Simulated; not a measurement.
# IrO6Sc2Ca, r2SCAN: a self-consistent calculation at fixed positions

Program: an electronic-structure code (development build), plane waves with its own PAW datasets. The cell is a known structure type with other elements put in, then strained and with its atoms displaced. It was generated, and needn't be a real material.

## Input

Lengths are in Å, energies in eV and positions fractional. Keys for the starting density, mixing and convergence are left out.

```yaml
crystal:
  lattice:
    - [0.002396, 3.917594, 3.903001]
    - [3.906099, -0.017305, 3.922703]
    - [3.901687, 3.932882, -0.012893]
  atoms:
    - { symbol: Ir, position: [0.501163, 0.484835, 0.520636] }
    - { symbol: O, position: [0.74666, 0.259074, 0.255579] }
    - { symbol: O, position: [0.273655, 0.742752, 0.25927] }
    - { symbol: O, position: [0.266949, 0.740492, 0.731667] }
    - { symbol: O, position: [0.723181, 0.279727, 0.72374] }
    - { symbol: O, position: [0.26302, 0.272638, 0.735041] }
    - { symbol: O, position: [0.721138, 0.720393, 0.283102] }
    - { symbol: Sc, position: [0.2477, 0.243747, 0.240417] }
    - { symbol: Sc, position: [0.744052, 0.757329, 0.754734] }
    - { symbol: Ca, position: [0.991122, 0.002442, 0.999457] }
kpoints:
  mp_grid: { grid: [4, 4, 4], shift: [0.0, 0.0, 0.5] }
magnetization:
  spin_polarized: false
scf:
  occupations: { method: fermi_dirac, width: 0.0262 }
  lower_state_search: "off"
hamiltonian:
  pseudopotentials: { kind: paw }
  xc: r2scan
basis:
  ecutwfc: 500
```

## Result

- Free energy: -21463.9496 eV per cell, -2146.3950 eV per atom (its zero depends on the PAW datasets)
- Energy extrapolated to zero smearing: -21463.9462 eV per cell
- Valence electrons: 85
- k-points at the start of the run: 32
- Spin: not polarised

Electrons near each atom are the smooth valence density's integral over a sphere (radii in Å: Ir 1.40, O 0.95, Sc 1.40, Ca 1.40). The spheres may overlap, only waves up to 11 Å⁻¹ are summed, and the values aren't ionic charges.

| Atom | Electrons |
|---|---|
| Ir 1 | 18.59 |
| O 2 | 5.77 |
| O 3 | 5.74 |
| O 4 | 5.82 |
| O 5 | 5.98 |
| O 6 | 5.87 |
| O 7 | 5.84 |
| Sc 8 | 9.03 |
| Sc 9 | 9.03 |
| Ca 10 | 9.42 |

Long-wave Fourier components of the smooth valence density, as its integral over the cell times exp(-iG·r), in electrons:

| h k l | d, Å | Re | Im |
|---|---|---|---|
| 0 1 0 | 4.541 | -8.24 | -1.24 |
| 0 0 1 | 4.534 | -8.14 | 1.61 |
| 1 1 1 | 4.514 | -10.6 | 0.74 |
| 1 0 0 | 4.510 | -9.35 | 0.41 |
| 1 0 1 | 3.934 | 14.7 | -2.57 |
| 1 1 0 | 3.919 | 14.8 | -0.78 |
| 0 1 1 | 3.903 | 14.4 | -1.63 |
| 0 1 -1 | 2.788 | 17.9 | 1.78 |
| 1 -1 0 | 2.771 | 17.6 | -0.26 |
| 1 1 2 | 2.770 | 17.4 | -1.73 |
| 1 2 1 | 2.768 | 17.6 | 0.11 |
| 2 1 1 | 2.765 | 17.9 | -0.06 |
| 1 0 -1 | 2.763 | 17.6 | 0.96 |
| 1 -1 1 | 2.376 | -1.84 | 2.50 |

This state isn't known to be the ground state.
